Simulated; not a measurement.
# O8Sn2Hg4, r2SCAN: a self-consistent calculation at fixed positions

Program: an electronic-structure code (development build), plane waves with its own PAW datasets. The cell is a known structure type with other elements put in, then strained and with its atoms displaced. It was generated, and needn't be a real material.

## Input

Lengths are in Å, energies in eV and positions fractional. Keys for the starting density, mixing and convergence are left out.

```yaml
crystal:
  lattice:
    - [-3.372664, 5.409626, 0.002475]
    - [3.379353, 0.006851, 5.874861]
    - [3.382923, 5.416019, 0.004268]
  atoms:
    - { symbol: O, position: [0.28841, 0.094726, 0.181442] }
    - { symbol: O, position: [0.793417, 0.081831, 0.245871] }
    - { symbol: O, position: [0.228725, 0.396493, 0.811599] }
    - { symbol: O, position: [0.201327, 0.398619, 0.273882] }
    - { symbol: O, position: [0.714076, 0.916065, 0.824323] }
    - { symbol: O, position: [0.215525, 0.913244, 0.791234] }
    - { symbol: O, position: [0.791874, 0.588444, 0.189819] }
    - { symbol: O, position: [0.844686, 0.603299, 0.683248] }
    - { symbol: Sn, position: [0.115495, 0.245222, 0.148336] }
    - { symbol: Sn, position: [0.847358, 0.754741, 0.865649] }
    - { symbol: Hg, position: [0.444694, 0.263731, 0.430888] }
    - { symbol: Hg, position: [0.784073, 0.255875, 0.794456] }
    - { symbol: Hg, position: [0.573483, 0.768513, 0.532576] }
    - { symbol: Hg, position: [0.176386, 0.756671, 0.215795] }
kpoints:
  mp_grid: { grid: [4, 3, 4], shift: [0.0, 0.0, 0.0] }
magnetization:
  spin_polarized: false
scf:
  occupations: { method: tetrahedron }
  lower_state_search: "off"
hamiltonian:
  pseudopotentials: { kind: paw }
  xc: r2scan
basis:
  ecutwfc: 500
```

## Result

- Free energy: -71918.3807 eV per cell, -5137.0272 eV per atom (its zero depends on the PAW datasets)
- Valence electrons: 156
- k-points at the start of the run: 26
- Spin: not polarised

Electrons near each atom are the smooth valence density's integral over a sphere (radii in Å: O 0.95, Sn 1.40, Hg 1.40). The spheres may overlap, only waves up to 11 Å⁻¹ are summed, and the values aren't ionic charges.

| Atom | Electrons |
|---|---|
| O 1 | 5.86 |
| O 2 | 5.84 |
| O 3 | 5.72 |
| O 4 | 5.99 |
| O 5 | 6.03 |
| O 6 | 5.57 |
| O 7 | 5.69 |
| O 8 | 5.83 |
| Sn 9 | 15.14 |
| Sn 10 | 14.39 |
| Hg 11 | 18.43 |
| Hg 12 | 18.41 |
| Hg 13 | 18.53 |
| Hg 14 | 18.40 |

Long-wave Fourier components of the smooth valence density, as its integral over the cell times exp(-iG·r), in electrons:

| h k l | d, Å | Re | Im |
|---|---|---|---|
| 0 1 0 | 5.874 | 2.26 | -0.67 |
| 1 0 1 | 5.413 | -6.11 | -3.39 |
| 0 1 1 | 5.157 | -2.21 | -1.61 |
| 0 0 1 | 5.152 | -1.95 | -5.19 |
| 1 0 0 | 5.148 | 2.02 | 3.73 |
| 1 -1 0 | 5.147 | 5.34 | -3.15 |
| 1 1 1 | 3.983 | 13.6 | -1.85 |
| 1 -1 1 | 3.978 | -12.8 | -4.61 |
| 1 -1 -1 | 3.378 | 0.72 | 1.90 |
| 0 2 1 | 3.236 | -5.51 | 0.55 |
| 1 1 0 | 3.233 | -13.6 | 4.04 |
| 0 1 -1 | 3.232 | 9.33 | -1.74 |
| 1 -2 0 | 3.232 | -9.33 | 3.58 |
| 1 1 2 | 3.075 | -48.2 | -0.60 |

This state isn't known to be the ground state.
